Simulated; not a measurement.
# NaCrS2Lu10, PBE: a self-consistent calculation at fixed positions

Program: an electronic-structure code (development build), plane waves with its own PAW datasets. The cell is a stack of two films. It was generated, and needn't be a real material.

## Input

Lengths are in Å, energies in eV and positions fractional. Keys for the starting density, mixing and convergence are left out.

```yaml
crystal:
  lattice:
    - [3.493842, -0.086512, 0.015044]
    - [1.671999, 2.981071, 0.020202]
    - [0.147558, 0.143618, 34.644793]
  atoms:
    - { symbol: Na, position: [0.505091, 0.766668, 0.115608] }
    - { symbol: Cr, position: [0.169667, 0.434559, 0.022822] }
    - { symbol: S, position: [0.18057, 0.422572, 0.172974] }
    - { symbol: S, position: [0.805591, 0.121606, 0.060309] }
    - { symbol: Lu, position: [0.933769, 0.092194, 0.314361] }
    - { symbol: Lu, position: [0.889672, 0.142361, 0.47458] }
    - { symbol: Lu, position: [0.897383, 0.114892, 0.635273] }
    - { symbol: Lu, position: [0.917241, 0.081009, 0.796828] }
    - { symbol: Lu, position: [0.887027, 0.082811, 0.953299] }
    - { symbol: Lu, position: [0.222399, 0.471591, 0.237058] }
    - { symbol: Lu, position: [0.207213, 0.464085, 0.396209] }
    - { symbol: Lu, position: [0.225273, 0.452848, 0.554771] }
    - { symbol: Lu, position: [0.277167, 0.45004, 0.712701] }
    - { symbol: Lu, position: [0.296317, 0.435333, 0.873612] }
kpoints:
  mp_grid: { grid: [6, 6, 1], shift: [0.5, 0.0, 0.0] }
magnetization:
  spin_polarized: false
scf:
  occupations: { method: fermi_dirac }
  lower_state_search: "off"
hamiltonian:
  pseudopotentials: { kind: paw }
  xc: pbe
basis:
  ecutwfc: 420
```

## Result

- Free energy: -153993.9538 eV per cell, -10999.5681 eV per atom (its zero depends on the PAW datasets)
- Energy extrapolated to zero smearing: -153993.6221 eV per cell
- Valence electrons: 285
- k-points at the start of the run: 18
- Spin: not polarised

Electrons near each atom are the smooth valence density's integral over a sphere (radii in Å: Na 1.40, Cr 1.40, S 1.32, Lu 1.40). The spheres may overlap, only waves up to 11 Å⁻¹ are summed, and the values aren't ionic charges.

| Atom | Electrons |
|---|---|
| Na 1 | 8.35 |
| Cr 2 | 13.19 |
| S 3 | 5.41 |
| S 4 | 5.42 |
| Lu 5 | 22.85 |
| Lu 6 | 22.86 |
| Lu 7 | 22.86 |
| Lu 8 | 22.85 |
| Lu 9 | 22.82 |
| Lu 10 | 23.11 |
| Lu 11 | 22.85 |
| Lu 12 | 22.84 |
| Lu 13 | 22.84 |
| Lu 14 | 22.87 |

Long-wave Fourier components of the smooth valence density, as its integral over the cell times exp(-iG·r), in electrons:

| h k l | d, Å | Re | Im |
|---|---|---|---|
| 0 0 1 | 34.643 | -20.5 | 17.9 |
| 0 0 2 | 17.321 | -2.77 | 24.5 |
| 0 0 3 | 11.548 | 11.0 | 16.8 |
| 0 0 4 | 8.661 | 11.3 | 1.65 |
| 0 0 5 | 6.929 | 1.64 | -11.0 |
| 0 0 6 | 5.774 | -3.42 | 0.67 |
| 0 0 7 | 4.949 | -0.48 | 13.7 |
| 0 0 8 | 4.330 | 0.24 | 8.90 |
| 0 0 9 | 3.849 | 8.32 | -1.69 |
| 0 0 10 | 3.464 | 1.04 | -12.2 |
| 0 0 11 | 3.149 | -26.9 | -3.78 |
| 1 0 0 | 3.090 | 73.9 | -44.5 |
| 1 0 1 | 3.078 | -25.9 | 9.27 |
| 1 0 -1 | 3.076 | -12.9 | 3.13 |

This state isn't known to be the ground state.
